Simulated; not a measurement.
# Nd3Li4Ge4, a composed functional: a self-consistent calculation at fixed positions

Program: an electronic-structure code (development build), plane waves with its own PAW datasets. The cell is a crystal's, with a point defect. It was generated, and needn't be a real material.

## Input

Lengths are in Å, energies in eV and positions fractional. Keys for the starting density, mixing and convergence are left out.

```yaml
crystal:
  lattice:
    - [0.047983, 6.91723, -0.020377]
    - [4.483314, 0.031131, -0.014658]
    - [2.289984, 3.496129, -7.449661]
  atoms:
    - { symbol: Nd, position: [0.013631, 0.007538, 0.994629] }
    - { symbol: Nd, position: [0.364501, 0.887558, 0.256814] }
    - { symbol: Li, position: [0.655608, 0.173391, 0.718065] }
    - { symbol: Ge, position: [0.682504, 0.488888, 0.009171] }
    - { symbol: Ge, position: [0.306179, 0.484269, 0.005222] }
    - { symbol: Ge, position: [0.208611, 0.1968, 0.582581] }
    - { symbol: Ge, position: [0.793474, 0.810997, 0.423002] }
    - { symbol: Nd, position: [0.637061, 0.317911, 0.348056] }
    - { symbol: Li, position: [0.020541, 0.327998, 0.348125] }
    - { symbol: Li, position: [0.36171, 0.667608, 0.653147] }
    - { symbol: Li, position: [0.95947, 0.682333, 0.666568] }
kpoints:
  mp_grid: { grid: [3, 4, 3], shift: [0.0, 0.0, 0.0] }
magnetization:
  spin_polarized: false
scf:
  occupations: { method: fermi_dirac }
  lower_state_search: "off"
hamiltonian:
  pseudopotentials: { kind: paw }
  xc:
    exchange: { pbe: { weight: 1.0, kappa: 0.981, mu: 0.1409 } }
    correlation: lyp
basis:
  ecutwfc: 420
```

## Result

- Free energy: -39559.4310 eV per cell, -3596.3119 eV per atom (its zero depends on the PAW datasets)
- Energy extrapolated to zero smearing: -39558.5976 eV per cell
- Valence electrons: 110
- k-points at the start of the run: 19
- Spin: not polarised

Electrons near each atom are the smooth valence density's integral over a sphere (radii in Å: Nd 1.40, Li 1.40, Ge 1.40). The spheres may overlap, only waves up to 11 Å⁻¹ are summed, and the values aren't ionic charges.

| Atom | Electrons |
|---|---|
| Nd 1 | 11.54 |
| Nd 2 | 11.58 |
| Li 3 | 2.42 |
| Ge 4 | 13.06 |
| Ge 5 | 12.94 |
| Ge 6 | 13.02 |
| Ge 7 | 13.17 |
| Nd 8 | 11.93 |
| Li 9 | 2.97 |
| Li 10 | 2.81 |
| Li 11 | 2.76 |

Long-wave Fourier components of the smooth valence density, as its integral over the cell times exp(-iG·r), in electrons:

| h k l | d, Å | Re | Im |
|---|---|---|---|
| 0 0 1 | 7.432 | 2.72 | -17.4 |
| 1 0 1 | 6.285 | 8.42 | 6.23 |
| 1 0 0 | 6.257 | -4.59 | -0.80 |
| 0 1 1 | 4.300 | -11.0 | -0.86 |
| 0 1 0 | 4.284 | -4.40 | -5.04 |
| 1 0 2 | 4.039 | -12.7 | 0.09 |
| 1 0 -1 | 4.017 | -11.1 | -13.4 |
| 1 1 1 | 3.786 | 22.4 | -6.21 |
| 1 -1 0 | 3.738 | 23.0 | -7.40 |
| 0 0 2 | 3.716 | 26.2 | 4.06 |
| 2 0 1 | 3.458 | 12.6 | 1.82 |
| 1 1 2 | 3.385 | -5.74 | 10.6 |
| 1 1 0 | 3.362 | 5.59 | -3.67 |
| 1 -1 -1 | 3.343 | 4.85 | -6.17 |

This state isn't known to be the ground state.
